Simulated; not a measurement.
# Al4Li2Pd2, r2SCAN: a self-consistent calculation at fixed positions

Program: an electronic-structure code (development build), plane waves with its own PAW datasets. The cell is disordered. It was generated, and needn't be a real material.

## Input

Lengths are in Å, energies in eV and positions fractional. Keys for the starting density, mixing and convergence are left out.

```yaml
crystal:
  lattice:
    - [4.41478, 0.160592, 0.270689]
    - [0.43937, 5.547481, 0.0902]
    - [-0.32536, -0.168066, 4.671885]
  atoms:
    - { symbol: Al, position: [0.6064, 0.209332, 0.660684] }
    - { symbol: Al, position: [0.744572, 0.116579, 0.17024] }
    - { symbol: Al, position: [0.202547, 0.381095, 0.96237] }
    - { symbol: Al, position: [0.724032, 0.646511, 0.910951] }
    - { symbol: Li, position: [0.50183, 0.60036, 0.438659] }
    - { symbol: Li, position: [0.097476, 0.322042, 0.459764] }
    - { symbol: Pd, position: [0.027894, 0.875041, 0.588862] }
    - { symbol: Pd, position: [0.273448, 0.917058, 0.092369] }
kpoints:
  mp_grid: { grid: [4, 3, 4], shift: [0.5, 0.0, 0.0] }
magnetization:
  spin_polarized: false
scf:
  occupations: { method: fermi_dirac }
  lower_state_search: "off"
hamiltonian:
  pseudopotentials: { kind: paw }
  xc: r2scan
basis:
  ecutwfc: 500
```

## Result

- Free energy: -16543.7188 eV per cell, -2067.9648 eV per atom (its zero depends on the PAW datasets)
- Energy extrapolated to zero smearing: -16543.6787 eV per cell
- Valence electrons: 54
- k-points at the start of the run: 24
- Spin: not polarised

Electrons near each atom are the smooth valence density's integral over a sphere (radii in Å: Al 1.40, Li 1.40, Pd 1.40). The spheres may overlap, only waves up to 11 Å⁻¹ are summed, and the values aren't ionic charges.

| Atom | Electrons |
|---|---|
| Al 1 | 2.46 |
| Al 2 | 2.45 |
| Al 3 | 2.29 |
| Al 4 | 2.26 |
| Li 5 | 3.12 |
| Li 6 | 3.32 |
| Pd 7 | 17.49 |
| Pd 8 | 17.58 |

Long-wave Fourier components of the smooth valence density, as its integral over the cell times exp(-iG·r), in electrons:

| h k l | d, Å | Re | Im |
|---|---|---|---|
| 0 1 0 | 5.527 | 21.0 | 15.3 |
| 0 0 1 | 4.685 | -2.00 | -0.62 |
| 1 0 0 | 4.396 | 10.8 | -15.9 |
| 1 1 0 | 3.652 | 15.1 | -5.62 |
| 0 1 -1 | 3.617 | 4.50 | -0.10 |
| 0 1 1 | 3.532 | 1.80 | -2.85 |
| 1 -1 0 | 3.261 | 1.23 | -16.5 |
| 1 0 -1 | 3.216 | -5.45 | -14.7 |
| 1 0 1 | 3.195 | -16.9 | 0.02 |
| 1 1 -1 | 2.911 | 5.07 | -14.8 |
| 1 1 1 | 2.851 | -14.5 | -10.3 |
| 0 2 0 | 2.763 | 4.61 | 19.6 |
| 1 -1 1 | 2.688 | -10.8 | 4.53 |
| 1 -1 -1 | 2.665 | -13.1 | -8.35 |

This state isn't known to be the ground state.
